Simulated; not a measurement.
# SmCrS2, PBE: a self-consistent calculation at fixed positions

Program: an electronic-structure code (development build), plane waves with its own PAW datasets. The cell is a known structure type with other elements put in, then strained and with its atoms displaced. It was generated, and needn't be a real material.

## Input

Lengths are in Å, energies in eV and positions fractional. Keys for the starting density, mixing and convergence are left out.

```yaml
crystal:
  lattice:
    - [1.836367, 3.177752, 0.02886]
    - [-1.829177, 3.173601, 0.023087]
    - [0.008156, -2.06229, 6.669717]
  atoms:
    - { symbol: Sm, position: [0.529191, 0.477087, 0.492276] }
    - { symbol: Cr, position: [0.993936, 0.99361, 0.017285] }
    - { symbol: S, position: [0.276271, 0.299182, 0.817368] }
    - { symbol: S, position: [0.772039, 0.695936, 0.210186] }
kpoints:
  mp_grid: { grid: [6, 6, 3], shift: [0.0, 0.5, 0.5] }
magnetization:
  spin_polarized: false
scf:
  occupations: { method: fermi_dirac }
  lower_state_search: "off"
hamiltonian:
  pseudopotentials: { kind: paw }
  xc: pbe
basis:
  ecutwfc: 420
```

## Result

- Free energy: -13425.5566 eV per cell, -3356.3892 eV per atom (its zero depends on the PAW datasets)
- Energy extrapolated to zero smearing: -13425.1135 eV per cell
- Valence electrons: 42
- k-points at the start of the run: 54
- Spin: not polarised

Electrons near each atom are the smooth valence density's integral over a sphere (radii in Å: Sm 1.40, Cr 1.40, S 1.32). The spheres may overlap, only waves up to 11 Å⁻¹ are summed, and the values aren't ionic charges.

| Atom | Electrons |
|---|---|
| Sm 1 | 13.75 |
| Cr 2 | 13.28 |
| S 3 | 5.39 |
| S 4 | 5.48 |

Long-wave Fourier components of the smooth valence density, as its integral over the cell times exp(-iG·r), in electrons:

| h k l | d, Å | Re | Im |
|---|---|---|---|
| 0 0 1 | 6.686 | 2.29 | -2.34 |
| 0 0 2 | 3.343 | 14.5 | -0.33 |
| 1 0 0 | 3.144 | 0.68 | 2.05 |
| 0 1 0 | 3.135 | -1.15 | -0.95 |
| 1 1 -1 | 3.128 | 0.50 | 2.61 |
| 1 1 0 | 3.042 | 13.2 | 1.12 |
| 1 0 -1 | 3.020 | 12.8 | -0.28 |
| 0 1 -1 | 3.019 | 12.7 | 1.69 |
| 1 0 1 | 2.697 | 20.3 | -2.59 |
| 0 1 1 | 2.687 | 19.6 | 0.65 |
| 1 1 -2 | 2.663 | 19.7 | 1.63 |
| 1 1 1 | 2.510 | -1.12 | 0.21 |
| 0 1 -2 | 2.481 | -0.28 | 1.54 |
| 1 0 -2 | 2.478 | -1.01 | 4.00 |

This state isn't known to be the ground state.
